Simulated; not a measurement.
# Cs2O4Cr6, PBE +U: a self-consistent calculation at fixed positions

Program: an electronic-structure code (development build), plane waves with its own PAW datasets. The cell is a known structure type with other elements put in, at an estimated volume. It was generated, and needn't be a real material.

## Input

Lengths are in Å, energies in eV and positions fractional. Keys for the starting density, mixing and convergence are left out.

```yaml
crystal:
  lattice:
    - [2.61743389, 4.53352636, 0.0]
    - [-2.61743389, 4.53352636, 0.0]
    - [0.0, 0.0, 10.85263029]
  atoms:
    - { symbol: Cs, position: [0.0, 0.0, 0.25] }
    - { symbol: Cs, position: [0.0, 0.0, 0.75] }
    - { symbol: O, position: [0.3333, 0.3334, 0.095] }
    - { symbol: O, position: [0.3333, 0.3334, 0.595] }
    - { symbol: O, position: [0.6667, 0.6666, 0.405] }
    - { symbol: O, position: [0.6667, 0.6666, 0.905] }
    - { symbol: Cr, position: [0.5, 0.0, 0.0], spin: 3.0 }
    - { symbol: Cr, position: [0.5, 0.0, 0.5], spin: 3.0 }
    - { symbol: Cr, position: [0.5, 0.5, 0.0], spin: 3.0 }
    - { symbol: Cr, position: [0.5, 0.5, 0.5], spin: 3.0 }
    - { symbol: Cr, position: [0.0, 0.5, 0.0], spin: 3.0 }
    - { symbol: Cr, position: [0.0, 0.5, 0.5], spin: 3.0 }
kpoints:
  mp_grid: { grid: [4, 4, 2], shift: [0.0, 0.0, 0.0] }
magnetization:
  spin_polarized: true
scf:
  occupations: { method: fermi_dirac, width: 0.0247 }
hamiltonian:
  pseudopotentials: { kind: paw }
  xc: pbe
  hubbard: { projectors: atomic, sites: [{ species: Cr, l: d, u_eff: 2.85 }] }
basis:
  ecutwfc: 420
```

## Result

- Free energy: -33863.6351 eV per cell, -2821.9696 eV per atom (its zero depends on the PAW datasets)
- Energy extrapolated to zero smearing: -33863.6299 eV per cell
- Valence electrons: 126
- k-points at the start of the run: 14
- Spin: collinear
- Total spin moment of the cell: about 8.2 μB

Electrons near each atom are the smooth valence density's integral over a sphere (radii in Å: Cs 1.40, O 0.95, Cr 1.40). The spheres may overlap, only waves up to 11 Å⁻¹ are summed, and the values aren't ionic charges. The spin moments are the program's own, from other spheres that don't overlap.

| Atom | Electrons | Spin moment, μB |
|---|---|---|
| Cs 1 | 6.69 | 0.02 |
| Cs 2 | 6.69 | 0.02 |
| O 3 | 5.87 | -0.02 |
| O 4 | 5.87 | -0.02 |
| O 5 | 5.87 | -0.02 |
| O 6 | 5.87 | -0.02 |
| Cr 7 | 14.07 | -2.64 |
| Cr 8 | 14.07 | -2.64 |
| Cr 9 | 14.05 | 2.68 |
| Cr 10 | 14.05 | 2.68 |
| Cr 11 | 14.05 | 2.68 |
| Cr 12 | 14.05 | 2.68 |

Long-wave Fourier components of the smooth valence density, as its integral over the cell times exp(-iG·r), in electrons:

| h k l | d, Å | Re | Im |
|---|---|---|---|
| 0 0 2 | 5.426 | 68.7 | 0.00 |
| 0 1 0 | 4.534 | -23.0 | 0.00 |
| 1 1 0 | 4.534 | -23.0 | 0.00 |
| 1 0 0 | 4.534 | -23.0 | 0.00 |
| 0 1 2 | 3.479 | -47.3 | 0.00 |
| 0 1 -2 | 3.479 | -15.9 | 0.00 |
| 1 1 2 | 3.479 | -16.0 | 0.00 |
| 1 1 -2 | 3.479 | -47.5 | 0.00 |
| 1 0 2 | 3.479 | -47.5 | 0.00 |
| 1 0 -2 | 3.479 | -16.0 | 0.00 |
| 0 0 4 | 2.713 | 45.4 | 0.00 |
| 1 2 0 | 2.617 | 3.75 | 0.00 |
| 1 -1 0 | 2.617 | 3.75 | 0.00 |
| 2 1 0 | 2.617 | 3.57 | 0.00 |

This state isn't known to be the ground state.
